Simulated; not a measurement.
# Na3Li2Cl10, PBE: a self-consistent calculation at fixed positions

Program: an electronic-structure code (development build), plane waves with its own PAW datasets. The cell is a crystal's, with a point defect. It was generated, and needn't be a real material.

## Input

Lengths are in Å, energies in eV and positions fractional. Keys for the starting density, mixing and convergence are left out.

```yaml
crystal:
  lattice:
    - [7.292285, 0.044455, 0.033686]
    - [0.069625, 6.454759, -0.258887]
    - [-0.048115, -0.346572, 8.302774]
  atoms:
    - { symbol: Na, position: [0.477742, 0.986251, 0.165936] }
    - { symbol: Na, position: [0.049796, 0.502011, 0.460392] }
    - { symbol: Na, position: [0.554942, 0.035939, 0.72215] }
    - { symbol: Li, position: [0.330985, 0.537871, 0.899665] }
    - { symbol: Li, position: [0.070337, 0.041381, 0.817549] }
    - { symbol: Cl, position: [0.501674, 0.483284, 0.463099] }
    - { symbol: Cl, position: [0.975541, 0.003646, 0.164373] }
    - { symbol: Cl, position: [0.127882, 0.715172, 0.728468] }
    - { symbol: Cl, position: [0.883715, 0.22262, 0.687411] }
    - { symbol: Cl, position: [0.700207, 0.79498, 0.449589] }
    - { symbol: Cl, position: [0.354007, 0.182034, 0.408863] }
    - { symbol: Cl, position: [0.168383, 0.675621, 0.170269] }
    - { symbol: Cl, position: [0.816003, 0.303321, 0.207187] }
    - { symbol: Cl, position: [0.342426, 0.211638, 0.917095] }
    - { symbol: Cl, position: [0.619999, 0.773546, 0.943535] }
kpoints:
  mp_grid: { grid: [3, 3, 2], shift: [0.5, 0.5, 0.0] }
magnetization:
  spin_polarized: false
scf:
  occupations: { method: fermi_dirac }
  lower_state_search: "off"
hamiltonian:
  pseudopotentials: { kind: paw }
  xc: pbe
basis:
  ecutwfc: 420
```

## Result

- Free energy: -15679.5306 eV per cell, -1045.3020 eV per atom (its zero depends on the PAW datasets)
- Energy extrapolated to zero smearing: -15679.3873 eV per cell
- Valence electrons: 103
- k-points at the start of the run: 10
- Spin: not polarised

Electrons near each atom are the smooth valence density's integral over a sphere (radii in Å: Na 1.40, Li 1.40, Cl 1.28). The spheres may overlap, only waves up to 11 Å⁻¹ are summed, and the values aren't ionic charges.

| Atom | Electrons |
|---|---|
| Na 1 | 8.38 |
| Na 2 | 8.21 |
| Na 3 | 8.33 |
| Li 4 | 2.88 |
| Li 5 | 3.08 |
| Cl 6 | 6.04 |
| Cl 7 | 6.03 |
| Cl 8 | 6.22 |
| Cl 9 | 6.17 |
| Cl 10 | 6.07 |
| Cl 11 | 6.16 |
| Cl 12 | 6.11 |
| Cl 13 | 6.08 |
| Cl 14 | 6.29 |
| Cl 15 | 6.18 |

Long-wave Fourier components of the smooth valence density, as its integral over the cell times exp(-iG·r), in electrons:

| h k l | d, Å | Re | Im |
|---|---|---|---|
| 0 0 1 | 8.282 | -3.35 | -3.30 |
| 1 0 0 | 7.292 | -6.18 | -3.22 |
| 0 1 0 | 6.438 | 9.44 | -1.64 |
| 1 0 -1 | 5.473 | -4.26 | -2.30 |
| 1 0 1 | 5.473 | -3.96 | -6.07 |
| 0 1 -1 | 5.297 | 13.0 | 0.43 |
| 0 1 1 | 4.893 | 14.8 | 6.00 |
| 1 1 0 | 4.866 | -13.4 | 7.75 |
| 1 -1 0 | 4.787 | -13.9 | 5.61 |
| 1 1 -1 | 4.314 | 8.95 | -3.71 |
| 1 -1 1 | 4.258 | -1.91 | 0.84 |
| 0 0 2 | 4.141 | -5.73 | -0.46 |
| 1 1 1 | 4.087 | 1.09 | -3.83 |
| 1 -1 -1 | 4.039 | 4.38 | -0.18 |

This state isn't known to be the ground state.
